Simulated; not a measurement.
# Ti3Mn3As3, PBE: a self-consistent calculation at fixed positions

Program: an electronic-structure code (development build), plane waves with its own PAW datasets. The cell is a known structure type with other elements put in, at an estimated volume. It was generated, and needn't be a real material.

## Input

Lengths are in Å, energies in eV and positions fractional. Keys for the starting density, mixing and convergence are left out.

```yaml
crystal:
  lattice:
    - [6.51012933, 0.0, 0.0]
    - [-3.25506417, 5.63794072, 0.0]
    - [0.0, 0.0, 3.73011746]
  atoms:
    - { symbol: Ti, position: [0.58, 0.0, 0.5], spin: 1.0 }
    - { symbol: Ti, position: [0.42, 0.42, 0.5], spin: -1.0 }
    - { symbol: Ti, position: [0.0, 0.58, 0.5], spin: 1.0 }
    - { symbol: Mn, position: [0.255, 0.0, 0.0], spin: -4.5 }
    - { symbol: Mn, position: [0.745, 0.745, 0.0], spin: 4.5 }
    - { symbol: Mn, position: [0.0, 0.255, 0.0], spin: -4.5 }
    - { symbol: As, position: [0.0, 0.0, 0.5] }
    - { symbol: As, position: [0.3333, 0.6667, 0.0] }
    - { symbol: As, position: [0.6667, 0.3333, 0.0] }
kpoints:
  mp_grid: { grid: [3, 3, 5], shift: [0.0, 0.0, 0.0] }
magnetization:
  spin_polarized: true
scf:
  occupations: { method: fermi_dirac }
hamiltonian:
  pseudopotentials: { kind: paw }
  xc: pbe
basis:
  ecutwfc: 420
```

## Result

- Free energy: -33769.6562 eV per cell, -3752.1840 eV per atom (its zero depends on the PAW datasets)
- Energy extrapolated to zero smearing: -33769.5393 eV per cell
- Valence electrons: 126
- k-points at the start of the run: 12
- Spin: collinear
- Total spin moment of the cell: about -1.7 μB

Electrons near each atom are the smooth valence density's integral over a sphere (radii in Å: Ti 1.40, Mn 1.40, As 1.40). The spheres may overlap, only waves up to 11 Å⁻¹ are summed, and the values aren't ionic charges. The spin moments are the program's own, from other spheres that don't overlap.

| Atom | Electrons | Spin moment, μB |
|---|---|---|
| Ti 1 | 10.87 | 0.18 |
| Ti 2 | 10.87 | 0.01 |
| Ti 3 | 10.87 | 0.18 |
| Mn 4 | 14.68 | -2.16 |
| Mn 5 | 14.68 | 2.26 |
| Mn 6 | 14.68 | -2.16 |
| As 7 | 14.50 | 0.01 |
| As 8 | 14.50 | 0.00 |
| As 9 | 14.50 | 0.00 |

Long-wave Fourier components of the smooth valence density, as its integral over the cell times exp(-iG·r), in electrons:

| h k l | d, Å | Re | Im |
|---|---|---|---|
| 0 1 0 | 5.638 | 4.86 | 0.00 |
| 1 0 0 | 5.638 | 4.86 | 0.00 |
| 1 -1 0 | 5.638 | 4.84 | 0.00 |
| 0 0 1 | 3.730 | 21.0 | 0.00 |
| 1 1 0 | 3.255 | 10.6 | -8.60 |
| 1 -2 0 | 3.255 | 10.6 | -8.59 |
| 2 -1 0 | 3.255 | 10.6 | 8.59 |
| 0 1 1 | 3.111 | -4.97 | -0.01 |
| 0 1 -1 | 3.111 | -4.97 | -0.01 |
| 1 0 1 | 3.111 | -4.97 | -0.01 |
| 1 0 -1 | 3.111 | -4.97 | -0.01 |
| 1 -1 1 | 3.111 | -4.96 | 0.00 |
| 1 -1 -1 | 3.111 | -4.96 | 0.00 |
| 0 2 0 | 2.819 | 4.30 | -0.01 |

This state isn't known to be the ground state.
